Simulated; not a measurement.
# OGd, HSE06: a self-consistent calculation at fixed positions

Program: an electronic-structure code (development build), plane waves with its own PAW datasets. The cell is a known structure type with other elements put in, at an estimated volume. It was generated, and needn't be a real material.

## Input

Lengths are in Å, energies in eV and positions fractional. Keys for the starting density, mixing and convergence are left out.

```yaml
crystal:
  lattice:
    - [0.0, 2.548816, 2.548816]
    - [2.548816, 0.0, 2.548816]
    - [2.548816, 2.548816, 0.0]
  atoms:
    - { symbol: O, position: [0.5, 0.5, 0.5] }
    - { symbol: Gd, position: [0.0, 0.0, 0.0], spin: 7.0 }
kpoints:
  mp_grid: { grid: [4, 4, 4], shift: [0, 0, 0] }
magnetization:
  spin_polarized: true
scf:
  occupations: { method: fermi_dirac }
hamiltonian:
  pseudopotentials: { kind: paw }
  xc: hse06
basis:
  ecutwfc: 420
```

## Result

The hybrid ran on the mesh above. Its free energy and density were then corrected to a 6×6×6 mesh, by adding the change that a PBE run showed between the two meshes.

- Free energy: -9904.8444 eV per cell, -4952.4222 eV per atom (its zero depends on the PAW datasets)
- Valence electrons: 24
- k-points at the start of the run: 8
- Spin: collinear
- Total spin moment of the cell: about 7.0 μB

Electrons near each atom are the smooth valence density's integral over a sphere (radii in Å: O 0.95, Gd 1.40). The spheres may overlap, only waves up to 11 Å⁻¹ are summed, and the values aren't ionic charges. The spin moments are the program's own, from other spheres that don't overlap.

| Atom | Electrons | Spin moment, μB |
|---|---|---|
| O 1 | 5.63 | -0.04 |
| Gd 2 | 15.71 | 6.97 |

Long-wave Fourier components of the smooth valence density, as its integral over the cell times exp(-iG·r), in electrons:

| h k l | d, Å | Re | Im |
|---|---|---|---|
| 0 0 1 | 2.943 | 5.78 | 0.00 |
| 0 1 0 | 2.943 | 5.78 | 0.00 |
| 1 0 0 | 2.943 | 5.78 | 0.00 |
| 1 1 1 | 2.943 | 5.78 | 0.00 |
| 0 1 1 | 2.549 | 12.9 | 0.00 |
| 1 0 1 | 2.549 | 12.9 | 0.00 |
| 1 1 0 | 2.549 | 12.9 | 0.00 |
| 1 2 1 | 1.802 | 7.97 | 0.00 |
| 2 1 1 | 1.802 | 7.97 | 0.00 |
| 0 1 -1 | 1.802 | 7.97 | 0.00 |
| 1 0 -1 | 1.802 | 7.97 | 0.00 |
| 1 1 2 | 1.802 | 7.97 | 0.00 |
| 1 -1 0 | 1.802 | 7.97 | 0.00 |
| 1 2 2 | 1.537 | 2.00 | 0.00 |

This state isn't known to be the ground state.
